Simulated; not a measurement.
# Cl8Tl2PdBi2, a composed functional: a self-consistent calculation at fixed positions

Program: an electronic-structure code (development build), plane waves with its own PAW datasets. The cell is a known structure type with other elements put in, then strained and with its atoms displaced. It was generated, and needn't be a real material.

## Input

Lengths are in Å, energies in eV and positions fractional. Keys for the starting density, mixing and convergence are left out.

```yaml
crystal:
  lattice:
    - [5.643697, 3.241623, 0.077211]
    - [5.889746, -3.656995, 0.03135]
    - [3.188265, -0.180723, -9.682647]
  atoms:
    - { symbol: Cl, position: [0.898623, 0.947906, 0.699276] }
    - { symbol: Cl, position: [0.089532, 0.057868, 0.313758] }
    - { symbol: Tl, position: [0.401128, 0.401812, 0.823382] }
    - { symbol: Tl, position: [0.577861, 0.600322, 0.171122] }
    - { symbol: Pd, position: [0.997799, 0.986712, 0.999821] }
    - { symbol: Cl, position: [0.34895, 0.35185, 0.49106] }
    - { symbol: Cl, position: [0.636613, 0.659894, 0.503737] }
    - { symbol: Bi, position: [0.111701, 0.107255, 0.610028] }
    - { symbol: Bi, position: [0.84861, 0.884753, 0.392358] }
    - { symbol: Cl, position: [0.901919, 0.361851, 0.869476] }
    - { symbol: Cl, position: [0.626889, 0.082991, 0.116572] }
    - { symbol: Cl, position: [0.083655, 0.622528, 0.140032] }
    - { symbol: Cl, position: [0.358677, 0.888778, 0.874203] }
kpoints:
  mp_grid: { grid: [3, 3, 2], shift: [0.0, 0.0, 0.0] }
magnetization:
  spin_polarized: false
scf:
  occupations: { method: fermi_dirac }
  lower_state_search: "off"
hamiltonian:
  pseudopotentials: { kind: paw }
  xc: { exchange: b88, correlation: lda }
basis:
  ecutwfc: 420
```

## Result

- Free energy: -64104.5423 eV per cell, -4931.1186 eV per atom (its zero depends on the PAW datasets)
- Energy extrapolated to zero smearing: -64104.3834 eV per cell
- Valence electrons: 130
- k-points at the start of the run: 10
- Spin: not polarised

Electrons near each atom are the smooth valence density's integral over a sphere (radii in Å: Cl 1.28, Tl 1.40, Pd 1.40, Bi 1.40). The spheres may overlap, only waves up to 11 Å⁻¹ are summed, and the values aren't ionic charges.

| Atom | Electrons |
|---|---|
| Cl 1 | 6.57 |
| Cl 2 | 6.36 |
| Tl 3 | 11.10 |
| Tl 4 | 11.10 |
| Pd 5 | 17.41 |
| Cl 6 | 6.22 |
| Cl 7 | 6.28 |
| Bi 8 | 13.02 |
| Bi 9 | 12.82 |
| Cl 10 | 6.22 |
| Cl 11 | 6.28 |
| Cl 12 | 6.22 |
| Cl 13 | 6.29 |

Long-wave Fourier components of the smooth valence density, as its integral over the cell times exp(-iG·r), in electrons:

| h k l | d, Å | Re | Im |
|---|---|---|---|
| 0 0 1 | 9.711 | 7.22 | 0.31 |
| 0 1 0 | 6.007 | 23.1 | 2.35 |
| 1 0 0 | 5.671 | 18.3 | 1.10 |
| 0 1 1 | 5.572 | 16.4 | 1.89 |
| 1 1 1 | 5.550 | 23.1 | 4.40 |
| 1 1 0 | 5.486 | 24.2 | 1.84 |
| 1 0 1 | 5.239 | 15.1 | 0.73 |
| 0 0 2 | 4.856 | 10.2 | 0.73 |
| 0 1 -1 | 4.745 | -18.3 | 0.45 |
| 1 0 -1 | 4.615 | -14.0 | -2.37 |
| 1 1 2 | 4.347 | -6.77 | -0.86 |
| 1 1 -1 | 4.257 | 10.5 | -1.59 |
| 0 1 2 | 4.155 | 14.4 | 1.22 |
| 1 0 2 | 3.984 | 11.2 | 1.04 |

This state isn't known to be the ground state.
